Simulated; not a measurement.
# Cl2HgGe4, r2SCAN: a self-consistent calculation at fixed positions

Program: an electronic-structure code (development build), plane waves with its own PAW datasets. The cell is a known structure type with other elements put in, at an estimated volume. It was generated, and needn't be a real material.

## Input

Lengths are in Å, energies in eV and positions fractional. Keys for the starting density, mixing and convergence are left out.

```yaml
crystal:
  lattice:
    - [0.0, 5.634268, 0.0]
    - [5.634268, 0.0, 0.0]
    - [2.817134, 2.817134, -5.300634]
  atoms:
    - { symbol: Cl, position: [0.75, 0.25, 0.5] }
    - { symbol: Hg, position: [0.0, 0.0, 0.0] }
    - { symbol: Ge, position: [0.403, 0.413, 0.724] }
    - { symbol: Ge, position: [0.587, 0.127, 0.276] }
    - { symbol: Ge, position: [0.873, 0.863, 0.724] }
    - { symbol: Ge, position: [0.137, 0.597, 0.276] }
    - { symbol: Cl, position: [0.5, 0.5, 0.0] }
kpoints:
  mp_grid: { grid: [4, 4, 4], shift: [0.0, 0.0, 0.0] }
magnetization:
  spin_polarized: false
scf:
  occupations: { method: methfessel_paxton, width: 0.0286 }
  lower_state_search: "off"
hamiltonian:
  pseudopotentials: { kind: paw }
  xc: r2scan
basis:
  ecutwfc: 500
```

## Result

- Free energy: -33200.8141 eV per cell, -4742.9734 eV per atom (its zero depends on the PAW datasets)
- Energy extrapolated to zero smearing: -33200.8140 eV per cell
- Valence electrons: 90
- k-points at the start of the run: 14
- Spin: not polarised

Electrons near each atom are the smooth valence density's integral over a sphere (radii in Å: Cl 1.28, Hg 1.40, Ge 1.40). The spheres may overlap, only waves up to 11 Å⁻¹ are summed, and the values aren't ionic charges.

| Atom | Electrons |
|---|---|
| Cl 1 | 6.42 |
| Hg 2 | 18.82 |
| Ge 3 | 12.80 |
| Ge 4 | 12.80 |
| Ge 5 | 12.80 |
| Ge 6 | 12.80 |
| Cl 7 | 6.46 |

Long-wave Fourier components of the smooth valence density, as its integral over the cell times exp(-iG·r), in electrons:

| h k l | d, Å | Re | Im |
|---|---|---|---|
| 0 0 1 | 5.301 | 9.00 | 0.00 |
| 0 1 0 | 4.975 | 7.57 | -4.05 |
| 0 1 1 | 4.975 | 7.57 | 4.05 |
| 1 0 0 | 4.975 | 7.57 | 4.05 |
| 1 0 1 | 4.975 | 7.57 | -4.05 |
| 1 1 1 | 3.984 | 15.9 | 0.00 |
| 1 -1 0 | 3.984 | 15.9 | 0.00 |
| 1 1 0 | 3.185 | 20.4 | 38.5 |
| 1 1 2 | 3.185 | 20.4 | -38.5 |
| 1 -1 1 | 3.185 | 20.4 | 38.5 |
| 1 -1 -1 | 3.185 | 20.4 | -38.5 |
| 0 1 2 | 2.994 | 13.3 | -3.90 |
| 0 1 -1 | 2.994 | 13.3 | 3.90 |
| 1 0 2 | 2.994 | 13.3 | 3.90 |

This state isn't known to be the ground state.
